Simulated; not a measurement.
# Ca2Al2F10, a composed functional: a self-consistent calculation at fixed positions

Program: an electronic-structure code (development build), plane waves with its own PAW datasets. The cell is strained, with displaced atoms. It was generated, and needn't be a real material.

## Input

Lengths are in Å, energies in eV and positions fractional. Keys for the starting density, mixing and convergence are left out.

```yaml
crystal:
  lattice:
    - [4.446223, 3.329851, -0.113878]
    - [4.340714, -3.18434, -0.043498]
    - [3.257502, 0.126135, -6.723224]
  atoms:
    - { symbol: Ca, position: [0.546684, 0.460371, 0.75] }
    - { symbol: Ca, position: [0.449893, 0.518974, 0.241139] }
    - { symbol: Al, position: [0.037877, 0.997772, 0.985457] }
    - { symbol: Al, position: [0.019366, 0.01435, 0.474272] }
    - { symbol: F, position: [0.936107, 0.058467, 0.747432] }
    - { symbol: F, position: [0.049126, 0.954624, 0.230556] }
    - { symbol: F, position: [0.73666, 0.281365, 0.02618] }
    - { symbol: F, position: [0.69025, 0.272111, 0.482226] }
    - { symbol: F, position: [0.269528, 0.703081, 0.976679] }
    - { symbol: F, position: [0.272324, 0.757808, 0.528319] }
    - { symbol: F, position: [0.75979, 0.78847, 0.117812] }
    - { symbol: F, position: [0.203372, 0.261113, 0.371793] }
    - { symbol: F, position: [0.238403, 0.192869, 0.888804] }
    - { symbol: F, position: [0.776449, 0.781319, 0.613581] }
kpoints:
  mp_grid: { grid: [4, 4, 3], shift: [0.5, 0.5, 0.5] }
magnetization:
  spin_polarized: false
scf:
  occupations: { method: cold, width: 0.0109 }
  lower_state_search: "off"
hamiltonian:
  pseudopotentials: { kind: paw }
  xc: { exchange: { pbe: 0.45, rpbe: 0.55 }, correlation: lyp }
basis:
  ecutwfc: 420
```

## Result

- Free energy: -12849.3048 eV per cell, -917.8075 eV per atom (its zero depends on the PAW datasets)
- Energy extrapolated to zero smearing: -12849.3048 eV per cell
- Valence electrons: 96
- k-points at the start of the run: 24
- Spin: not polarised

Electrons near each atom are the smooth valence density's integral over a sphere (radii in Å: Ca 1.40, Al 1.40, F 0.96). The spheres may overlap, only waves up to 11 Å⁻¹ are summed, and the values aren't ionic charges.

| Atom | Electrons |
|---|---|
| Ca 1 | 8.47 |
| Ca 2 | 8.65 |
| Al 3 | 5.33 |
| Al 4 | 4.32 |
| F 5 | 6.77 |
| F 6 | 6.82 |
| F 7 | 6.76 |
| F 8 | 6.75 |
| F 9 | 6.81 |
| F 10 | 6.79 |
| F 11 | 6.74 |
| F 12 | 6.84 |
| F 13 | 6.86 |
| F 14 | 6.76 |

Long-wave Fourier components of the smooth valence density, as its integral over the cell times exp(-iG·r), in electrons:

| h k l | d, Å | Re | Im |
|---|---|---|---|
| 0 0 1 | 6.663 | 1.58 | -0.39 |
| 1 0 0 | 5.058 | -0.46 | -0.03 |
| 0 1 0 | 4.960 | 1.05 | -1.46 |
| 1 0 1 | 4.803 | -4.44 | -1.69 |
| 0 1 1 | 4.620 | 2.29 | 1.62 |
| 1 1 1 | 4.342 | 2.98 | 0.10 |
| 1 1 0 | 3.919 | 28.0 | 1.41 |
| 0 1 -1 | 3.547 | -2.02 | -1.65 |
| 1 0 -1 | 3.538 | 5.23 | -0.10 |
| 1 1 2 | 3.409 | 4.01 | -3.44 |
| 0 0 2 | 3.331 | 1.86 | -2.99 |
| 1 0 2 | 3.285 | 20.5 | -0.31 |
| 1 -1 0 | 3.255 | 21.2 | 0.06 |
| 0 1 2 | 3.193 | 21.7 | -0.30 |

This state isn't known to be the ground state.
